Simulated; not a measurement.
# SnMnCo2, r2SCAN: a self-consistent calculation at fixed positions

Program: an electronic-structure code (development build), plane waves with its own PAW datasets. The cell matches entry 1525316 of the Crystallography Open Database, at 1.000 times its volume per atom.

## Input

Lengths are in Å, energies in eV and positions fractional. Keys for the starting density, mixing and convergence are left out.

```yaml
crystal:
  lattice:
    - [0.0, 3.004556, 3.004556]
    - [3.004556, 0.0, 3.004556]
    - [3.004556, 3.004556, 0.0]
  atoms:
    - { symbol: Sn, position: [0.5, 0.5, 0.5] }
    - { symbol: Mn, position: [0.0, 0.0, 0.0] }
    - { symbol: Co, position: [0.25, 0.25, 0.25] }
    - { symbol: Co, position: [0.75, 0.75, 0.75] }
kpoints:
  mp_grid: { grid: [5, 5, 5], shift: [0.0, 0.0, 0.0] }
magnetization:
  spin_polarized: false
scf:
  occupations: { method: tetrahedron }
  lower_state_search: "off"
hamiltonian:
  pseudopotentials: { kind: paw }
  xc: r2scan
basis:
  ecutwfc: 500
```

## Result

- Free energy: -20202.9193 eV per cell, -5050.7298 eV per atom (its zero depends on the PAW datasets)
- Valence electrons: 63
- k-points at the start of the run: 10
- Spin: not polarised

Electrons near each atom are the smooth valence density's integral over a sphere (radii in Å: Sn 1.40, Mn 1.40, Co 1.39). The spheres may overlap, only waves up to 11 Å⁻¹ are summed, and the values aren't ionic charges.

| Atom | Electrons |
|---|---|
| Sn 1 | 12.63 |
| Mn 2 | 14.59 |
| Co 3 | 16.85 |
| Co 4 | 16.85 |

Long-wave Fourier components of the smooth valence density, as its integral over the cell times exp(-iG·r), in electrons:

| h k l | d, Å | Re | Im |
|---|---|---|---|
| 0 0 1 | 3.469 | 2.16 | 0.00 |
| 0 1 0 | 3.469 | 2.16 | 0.00 |
| 1 0 0 | 3.469 | 2.16 | 0.00 |
| 1 1 1 | 3.469 | 2.16 | 0.00 |
| 0 1 1 | 3.005 | -6.74 | 0.00 |
| 1 0 1 | 3.005 | -6.74 | 0.00 |
| 1 1 0 | 3.005 | -6.74 | 0.00 |
| 0 1 -1 | 2.124 | 33.7 | 0.00 |
| 1 0 -1 | 2.124 | 33.7 | 0.00 |
| 1 1 2 | 2.124 | 33.7 | 0.00 |
| 1 2 1 | 2.124 | 33.7 | 0.00 |
| 1 -1 0 | 2.124 | 33.7 | 0.00 |
| 2 1 1 | 2.124 | 33.7 | 0.00 |
| 0 1 2 | 1.812 | 2.14 | 0.00 |

This state isn't known to be the ground state.
